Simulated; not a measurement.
# Ru8Te12Sc4, a composed functional: a self-consistent calculation at fixed positions

Program: an electronic-structure code (development build), plane waves with its own PAW datasets. The cell is a slab in vacuum. It was generated, and needn't be a real material.

## Input

Lengths are in Å, energies in eV and positions fractional. Keys for the starting density, mixing and convergence are left out.

```yaml
crystal:
  lattice:
    - [7.412398, 0.0, 0.0]
    - [1.486724, -11.693392, 0.0]
    - [0.0, 0.0, 22.48135313]
  atoms:
    - { symbol: Ru, position: [0.148744, 0.845276, 0.39820599] }
    - { symbol: Ru, position: [0.164077, 0.685075, 0.5590709] }
    - { symbol: Ru, position: [0.860628, 0.99149, 0.44489752] }
    - { symbol: Ru, position: [0.842334, 0.825941, 0.60513588] }
    - { symbol: Te, position: [0.365375, 0.719008, 0.46195486] }
    - { symbol: Te, position: [0.382034, 0.545116, 0.62012312] }
    - { symbol: Te, position: [0.642541, 0.125367, 0.38025899] }
    - { symbol: Te, position: [0.641947, 0.954321, 0.53678238] }
    - { symbol: Te, position: [0.794201, 0.463415, 0.37809112] }
    - { symbol: Te, position: [0.800287, 0.29168, 0.5411818] }
    - { symbol: Te, position: [0.209065, 0.377701, 0.45889218] }
    - { symbol: Te, position: [0.21781, 0.218882, 0.61992949] }
    - { symbol: Ru, position: [0.431098, 0.519023, 0.3984305] }
    - { symbol: Ru, position: [0.436701, 0.353487, 0.5596743] }
    - { symbol: Ru, position: [0.57223, 0.315132, 0.44168174] }
    - { symbol: Ru, position: [0.595412, 0.147995, 0.59923567] }
    - { symbol: Te, position: [0.832421, 0.786623, 0.384138] }
    - { symbol: Te, position: [0.835804, 0.63147, 0.53992804] }
    - { symbol: Te, position: [0.188087, 0.041847, 0.46464507] }
    - { symbol: Te, position: [0.190219, 0.880277, 0.62190888] }
    - { symbol: Sc, position: [0.068817, 0.615773, 0.43223575] }
    - { symbol: Sc, position: [0.073846, 0.447064, 0.59155871] }
    - { symbol: Sc, position: [0.943764, 0.227695, 0.41564994] }
    - { symbol: Sc, position: [0.967759, 0.060931, 0.57041909] }
kpoints:
  mp_grid: { grid: [3, 2, 1], shift: [0.0, 0.5, 0.0] }
magnetization:
  spin_polarized: false
scf:
  occupations: { method: fermi_dirac }
  lower_state_search: "off"
hamiltonian:
  pseudopotentials: { kind: paw }
  xc: { exchange: { pbe: 0.1, rpbe: 0.9 }, correlation: lda }
efield:
  axis: 3
  dipole_correction: true
basis:
  ecutwfc: 420
```

## Result

- Free energy: -140692.7140 eV per cell, -5862.1964 eV per atom (its zero depends on the PAW datasets)
- Energy extrapolated to zero smearing: -140692.2520 eV per cell
- Valence electrons: 364
- k-points at the start of the run: 3
- Spin: not polarised

Electrons near each atom are the smooth valence density's integral over a sphere (radii in Å: Ru 1.40, Te 1.40, Sc 1.40). The spheres may overlap, only waves up to 11 Å⁻¹ are summed, and the values aren't ionic charges.

| Atom | Electrons |
|---|---|
| Ru 1 | 15.10 |
| Ru 2 | 15.13 |
| Ru 3 | 15.15 |
| Ru 4 | 14.98 |
| Te 5 | 14.26 |
| Te 6 | 14.23 |
| Te 7 | 14.23 |
| Te 8 | 14.23 |
| Te 9 | 14.14 |
| Te 10 | 14.23 |
| Te 11 | 14.22 |
| Te 12 | 14.19 |
| Ru 13 | 14.92 |
| Ru 14 | 15.07 |
| Ru 15 | 15.04 |
| Ru 16 | 14.94 |
| Te 17 | 14.21 |
| Te 18 | 14.24 |
| Te 19 | 14.25 |
| Te 20 | 14.16 |
| Sc 21 | 9.65 |
| Sc 22 | 9.55 |
| Sc 23 | 9.54 |
| Sc 24 | 9.58 |

Long-wave Fourier components of the smooth valence density, as its integral over the cell times exp(-iG·r), in electrons:

| h k l | d, Å | Re | Im |
|---|---|---|---|
| 0 0 1 | 22.481 | -309 | 1.80 |
| 0 1 0 | 11.693 | -3.00 | -4.68 |
| 0 0 2 | 11.241 | 173 | -2.10 |
| 0 1 1 | 10.374 | 6.01 | 12.1 |
| 0 1 -1 | 10.374 | -0.76 | -1.25 |
| 0 1 2 | 8.104 | -6.65 | -15.5 |
| 0 1 -2 | 8.104 | 3.51 | 1.77 |
| 0 0 3 | 7.494 | -19.9 | 0.53 |
| 1 0 0 | 7.353 | 19.8 | -1.52 |
| 1 0 1 | 6.989 | 6.86 | -0.06 |
| 1 0 -1 | 6.989 | -41.9 | 2.92 |
| 1 1 0 | 6.612 | 43.7 | 65.9 |
| 1 1 1 | 6.343 | -44.7 | -69.6 |
| 1 1 -1 | 6.343 | -29.2 | -42.2 |

This state isn't known to be the ground state.
